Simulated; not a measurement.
# C2Cl2O4Pb2, PBE: a self-consistent calculation at fixed positions

Program: an electronic-structure code (development build), plane waves with its own PAW datasets. The cell is a slab in vacuum. It was generated, and needn't be a real material.

## Input

Lengths are in Å, energies in eV and positions fractional. Keys for the starting density, mixing and convergence are left out.

```yaml
crystal:
  lattice:
    - [9.371683, 0.0, 0.0]
    - [-0.203653, 5.743158, 0.0]
    - [0.0, 0.0, 16.59050159]
  atoms:
    - { symbol: C, position: [0.527277, 0.248761, 0.53759288] }
    - { symbol: C, position: [0.523052, 0.015606, 0.53235352] }
    - { symbol: Cl, position: [0.870773, 0.133544, 0.45381648] }
    - { symbol: Cl, position: [0.127649, 0.679384, 0.44415507] }
    - { symbol: O, position: [0.636368, 0.375864, 0.55584493] }
    - { symbol: O, position: [0.415754, 0.401619, 0.51709991] }
    - { symbol: O, position: [0.404892, 0.897795, 0.51475099] }
    - { symbol: O, position: [0.635374, 0.91923, 0.55403463] }
    - { symbol: Pb, position: [0.784585, 0.623026, 0.44660841] }
    - { symbol: Pb, position: [0.223749, 0.162808, 0.444289] }
kpoints:
  mp_grid: { grid: [2, 3, 1], shift: [0.5, 0.5, 0.0] }
magnetization:
  spin_polarized: false
scf:
  occupations: { method: fermi_dirac }
hamiltonian:
  pseudopotentials: { kind: paw }
  xc: pbe
basis:
  ecutwfc: 420
efield:
  axis: 3
  dipole_correction: true
```

## Result

- Free energy: -28740.9831 eV per cell, -2874.0983 eV per atom (its zero depends on the PAW datasets)
- Energy extrapolated to zero smearing: -28740.9773 eV per cell
- Valence electrons: 74
- k-points at the start of the run: 3
- Spin: not polarised

Electrons near each atom are the smooth valence density's integral over a sphere (radii in Å: C 1.06, Cl 1.28, O 0.95, Pb 1.40). The spheres may overlap, only waves up to 11 Å⁻¹ are summed, and the values aren't ionic charges.

| Atom | Electrons |
|---|---|
| C 1 | 5.29 |
| C 2 | 5.72 |
| Cl 3 | 6.14 |
| Cl 4 | 6.14 |
| O 5 | 5.87 |
| O 6 | 5.65 |
| O 7 | 5.81 |
| O 8 | 5.89 |
| Pb 9 | 11.63 |
| Pb 10 | 11.72 |

Long-wave Fourier components of the smooth valence density, as its integral over the cell times exp(-iG·r), in electrons:

| h k l | d, Å | Re | Im |
|---|---|---|---|
| 0 0 1 | 16.590 | -69.3 | -6.31 |
| 1 0 0 | 9.366 | -11.0 | 3.59 |
| 0 0 2 | 8.295 | 56.7 | 10.6 |
| 1 0 1 | 8.156 | 7.88 | -12.8 |
| 1 0 -1 | 8.156 | 14.2 | 6.50 |
| 1 0 2 | 6.210 | -5.59 | 19.4 |
| 1 0 -2 | 6.210 | -16.8 | -15.5 |
| 0 1 0 | 5.743 | 3.34 | -5.43 |
| 0 0 3 | 5.530 | -39.4 | -11.7 |
| 0 1 1 | 5.427 | -2.14 | 6.30 |
| 0 1 -1 | 5.427 | -4.37 | 4.02 |
| 1 -1 0 | 4.975 | 4.39 | -12.0 |
| 1 1 0 | 4.820 | -10.5 | -2.51 |
| 1 -1 1 | 4.766 | -6.41 | 6.85 |

This state isn't known to be the ground state.
